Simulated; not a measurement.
# Ge2Hg2Ir2, PBE: a self-consistent calculation at fixed positions

Program: an electronic-structure code (development build), plane waves with its own PAW datasets. The cell is a known structure type with other elements put in, at an estimated volume. It was generated, and needn't be a real material.

## Input

Lengths are in Å, energies in eV and positions fractional. Keys for the starting density, mixing and convergence are left out.

```yaml
crystal:
  lattice:
    - [2.153167, 3.729395, 0.0]
    - [-2.153167, 3.729395, 0.0]
    - [0.0, 0.0, 7.459734]
  atoms:
    - { symbol: Ge, position: [0.3333, 0.3334, 0.4582] }
    - { symbol: Ge, position: [0.6666, 0.6667, 0.9582] }
    - { symbol: Hg, position: [0.3333, 0.3334, 0.0014] }
    - { symbol: Hg, position: [0.6666, 0.6667, 0.5014] }
    - { symbol: Ir, position: [0.0, 0.0, 0.25] }
    - { symbol: Ir, position: [0.0, 0.0, 0.75] }
kpoints:
  mp_grid: { grid: [5, 5, 3], shift: [0.0, 0.0, 0.5] }
magnetization:
  spin_polarized: false
scf:
  occupations: { method: fermi_dirac }
  lower_state_search: "off"
hamiltonian:
  pseudopotentials: { kind: paw }
  xc: pbe
basis:
  ecutwfc: 420
```

## Result

- Free energy: -60081.6823 eV per cell, -10013.6137 eV per atom (its zero depends on the PAW datasets)
- Energy extrapolated to zero smearing: -60081.5948 eV per cell
- Valence electrons: 102
- k-points at the start of the run: 24
- Spin: not polarised

Electrons near each atom are the smooth valence density's integral over a sphere (radii in Å: Ge 1.40, Hg 1.40, Ir 1.40). The spheres may overlap, only waves up to 11 Å⁻¹ are summed, and the values aren't ionic charges.

| Atom | Electrons |
|---|---|
| Ge 1 | 12.89 |
| Ge 2 | 12.89 |
| Hg 3 | 18.77 |
| Hg 4 | 18.77 |
| Ir 5 | 15.57 |
| Ir 6 | 15.57 |

Long-wave Fourier components of the smooth valence density, as its integral over the cell times exp(-iG·r), in electrons:

| h k l | d, Å | Re | Im |
|---|---|---|---|
| 0 0 2 | 3.730 | 23.6 | 10.3 |
| 1 1 0 | 3.729 | -1.42 | 0.00 |
| 1 0 0 | 3.729 | -1.43 | -0.01 |
| 0 1 0 | 3.729 | -1.43 | 0.01 |
| 1 1 1 | 3.336 | 4.77 | 6.38 |
| 1 1 -1 | 3.336 | -4.77 | 6.38 |
| 1 0 1 | 3.336 | -4.77 | -6.38 |
| 1 0 -1 | 3.336 | 4.77 | -6.38 |
| 0 1 1 | 3.336 | -4.77 | -6.38 |
| 0 1 -1 | 3.336 | 4.77 | -6.38 |
| 1 1 2 | 2.637 | -36.0 | -4.22 |
| 1 1 -2 | 2.637 | -36.0 | 4.22 |
| 0 1 2 | 2.637 | -36.0 | -4.22 |
| 0 1 -2 | 2.637 | -36.0 | 4.23 |

This state isn't known to be the ground state.
